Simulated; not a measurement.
# CeS2Na, PBE: a self-consistent calculation at fixed positions

Program: an electronic-structure code (development build), plane waves with its own PAW datasets. The cell is a crystal's, with a point defect. It was generated, and needn't be a real material.

## Input

Lengths are in Å, energies in eV and positions fractional. Keys for the starting density, mixing and convergence are left out.

```yaml
crystal:
  lattice:
    - [1.987795, 3.47984, 0.010593]
    - [-1.899686, 3.428971, 0.002145]
    - [-0.015094, -2.290507, 6.705756]
  atoms:
    - { symbol: Ce, position: [0.9859, 0.051472, 0.98421] }
    - { symbol: S, position: [0.309103, 0.225467, 0.773543] }
    - { symbol: S, position: [0.749258, 0.751305, 0.244787] }
    - { symbol: Na, position: [0.464361, 0.491501, 0.453147] }
kpoints:
  mp_grid: { grid: [5, 5, 3], shift: [0.0, 0.5, 0.0] }
magnetization:
  spin_polarized: false
scf:
  occupations: { method: fermi_dirac }
  lower_state_search: "off"
hamiltonian:
  pseudopotentials: { kind: paw }
  xc: pbe
basis:
  ecutwfc: 420
```

## Result

- Free energy: -9872.5583 eV per cell, -2468.1396 eV per atom (its zero depends on the PAW datasets)
- Energy extrapolated to zero smearing: -9872.4273 eV per cell
- Valence electrons: 33
- k-points at the start of the run: 38
- Spin: not polarised

Electrons near each atom are the smooth valence density's integral over a sphere (radii in Å: Ce 1.40, S 1.32, Na 1.40). The spheres may overlap, only waves up to 11 Å⁻¹ are summed, and the values aren't ionic charges.

| Atom | Electrons |
|---|---|
| Ce 1 | 9.46 |
| S 2 | 5.49 |
| S 3 | 5.43 |
| Na 4 | 8.35 |

Long-wave Fourier components of the smooth valence density, as its integral over the cell times exp(-iG·r), in electrons:

| h k l | d, Å | Re | Im |
|---|---|---|---|
| 0 0 1 | 6.710 | 2.61 | -1.53 |
| 1 1 -1 | 3.402 | -1.64 | -1.73 |
| 1 0 0 | 3.380 | -2.53 | -0.81 |
| 0 0 2 | 3.355 | 4.88 | 5.72 |
| 0 1 0 | 3.304 | -1.35 | -2.04 |
| 1 1 0 | 3.270 | 5.61 | 1.34 |
| 1 0 -1 | 3.237 | 5.99 | 0.23 |
| 0 1 -1 | 3.181 | 5.43 | -4.51 |
| 1 1 -2 | 2.843 | 14.9 | -3.71 |
| 1 0 1 | 2.839 | 14.3 | 2.86 |
| 0 1 1 | 2.786 | 14.7 | 1.39 |
| 1 1 1 | 2.626 | -2.59 | -3.76 |
| 1 0 -2 | 2.602 | -2.39 | 1.87 |
| 0 1 -2 | 2.578 | -3.42 | 1.24 |

This state isn't known to be the ground state.
